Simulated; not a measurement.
# Sc2Al2N2P2, a composed functional: a self-consistent calculation at fixed positions

Program: an electronic-structure code (development build), plane waves with its own PAW datasets. The cell is disordered. It was generated, and needn't be a real material.

## Input

Lengths are in Å, energies in eV and positions fractional. Keys for the starting density, mixing and convergence are left out.

```yaml
crystal:
  lattice:
    - [4.226012, 0.421941, 0.435302]
    - [-0.330264, 5.537445, -0.154564]
    - [-0.673819, 0.405592, 4.791737]
  atoms:
    - { symbol: Sc, position: [0.283163, 0.545659, 0.222574] }
    - { symbol: Sc, position: [0.967782, 0.860886, 0.613873] }
    - { symbol: Al, position: [0.691934, 0.900077, 0.101766] }
    - { symbol: Al, position: [0.299503, 0.181359, 0.885108] }
    - { symbol: "N", position: [0.79446, 0.288054, 0.206014] }
    - { symbol: "N", position: [0.760471, 0.242722, 0.754847] }
    - { symbol: P, position: [0.516716, 0.562598, 0.728072] }
    - { symbol: P, position: [0.450039, 0.110036, 0.440722] }
kpoints:
  mp_grid: { grid: [4, 3, 4], shift: [0.0, 0.5, 0.0] }
magnetization:
  spin_polarized: false
scf:
  occupations: { method: fermi_dirac }
  lower_state_search: "off"
hamiltonian:
  pseudopotentials: { kind: paw }
  xc: { exchange: r2scan, correlation: pbe }
basis:
  ecutwfc: 500
```

## Result

- Free energy: -7646.8224 eV per cell, -955.8528 eV per atom (its zero depends on the PAW datasets)
- Energy extrapolated to zero smearing: -7646.7537 eV per cell
- Valence electrons: 48
- k-points at the start of the run: 26
- Spin: not polarised

Electrons near each atom are the smooth valence density's integral over a sphere (radii in Å: Sc 1.40, Al 1.40, N 1.02, P 1.39). The spheres may overlap, only waves up to 11 Å⁻¹ are summed, and the values aren't ionic charges.

| Atom | Electrons |
|---|---|
| Sc 1 | 9.66 |
| Sc 2 | 9.75 |
| Al 3 | 2.40 |
| Al 4 | 2.49 |
| N 5 | 4.59 |
| N 6 | 4.74 |
| P 7 | 4.81 |
| P 8 | 4.96 |

Long-wave Fourier components of the smooth valence density, as its integral over the cell times exp(-iG·r), in electrons:

| h k l | d, Å | Re | Im |
|---|---|---|---|
| 0 1 0 | 5.534 | -2.00 | -0.85 |
| 0 0 1 | 4.843 | -4.82 | -0.53 |
| 1 0 0 | 4.264 | 0.85 | 1.18 |
| 0 1 1 | 3.769 | -7.78 | 4.06 |
| 0 1 -1 | 3.532 | -3.37 | -11.6 |
| 1 1 0 | 3.443 | 12.0 | 10.4 |
| 1 -1 0 | 3.316 | -0.63 | 2.15 |
| 1 0 -1 | 3.251 | 3.98 | -4.13 |
| 1 0 1 | 3.153 | -10.2 | 3.00 |
| 1 1 1 | 2.827 | 1.39 | -2.28 |
| 1 -1 -1 | 2.821 | -11.3 | -0.30 |
| 1 1 -1 | 2.786 | -1.38 | -5.01 |
| 0 2 0 | 2.767 | -0.71 | 1.45 |
| 1 -1 1 | 2.659 | 3.29 | 9.28 |

This state isn't known to be the ground state.
